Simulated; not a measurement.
# CdCl2, PBE: a self-consistent calculation at fixed positions

Program: an electronic-structure code (development build), plane waves with its own PAW datasets. The cell matches entry 9009125 of the Crystallography Open Database, at 1.000 times its volume per atom.

## Input

Lengths are in Å, energies in eV and positions fractional. Keys for the starting density, mixing and convergence are left out.

```yaml
crystal:
  lattice:
    - [1.92496288, 1.11137857, 5.81988776]
    - [-1.92496288, 1.11137857, 5.81988776]
    - [0.0, -2.22275713, 5.81988776]
  atoms:
    - { symbol: Cd, position: [0.0, 0.0, 0.0] }
    - { symbol: Cl, position: [0.25, 0.25, 0.25] }
    - { symbol: Cl, position: [0.75, 0.75, 0.75] }
kpoints:
  mp_grid: { grid: [6, 6, 6], shift: [0.5, 0.5, 0.5] }
magnetization:
  spin_polarized: false
scf:
  occupations: { method: fermi_dirac, width: 0.0147 }
  lower_state_search: "off"
hamiltonian:
  pseudopotentials: { kind: paw }
  xc: pbe
basis:
  ecutwfc: 420
```

## Result

- Free energy: -10416.7178 eV per cell, -3472.2393 eV per atom (its zero depends on the PAW datasets)
- Energy extrapolated to zero smearing: -10416.7178 eV per cell
- Valence electrons: 34
- k-points at the start of the run: 28
- Spin: not polarised

Electrons near each atom are the smooth valence density's integral over a sphere (radii in Å: Cd 1.40, Cl 1.28). The spheres may overlap, only waves up to 11 Å⁻¹ are summed, and the values aren't ionic charges.

| Atom | Electrons |
|---|---|
| Cd 1 | 18.57 |
| Cl 2 | 6.20 |
| Cl 3 | 6.20 |

Long-wave Fourier components of the smooth valence density, as its integral over the cell times exp(-iG·r), in electrons:

| h k l | d, Å | Re | Im |
|---|---|---|---|
| 1 1 1 | 5.820 | 17.6 | 0.00 |
| 0 1 0 | 3.275 | 14.1 | 0.00 |
| 1 0 0 | 3.275 | 14.1 | 0.00 |
| 0 0 1 | 3.275 | 14.1 | 0.00 |
| 1 1 0 | 3.115 | 6.35 | 0.00 |
| 0 1 1 | 3.115 | 6.35 | 0.00 |
| 1 0 1 | 3.115 | 6.35 | 0.00 |
| 2 2 2 | 2.910 | 6.52 | 0.00 |
| 1 2 1 | 2.650 | 18.0 | 0.00 |
| 2 1 1 | 2.650 | 18.0 | 0.00 |
| 1 1 2 | 2.650 | 18.0 | 0.00 |
| 2 2 1 | 2.411 | 11.3 | 0.00 |
| 1 2 2 | 2.411 | 11.3 | 0.00 |
| 2 1 2 | 2.411 | 11.3 | 0.00 |

This state isn't known to be the ground state.
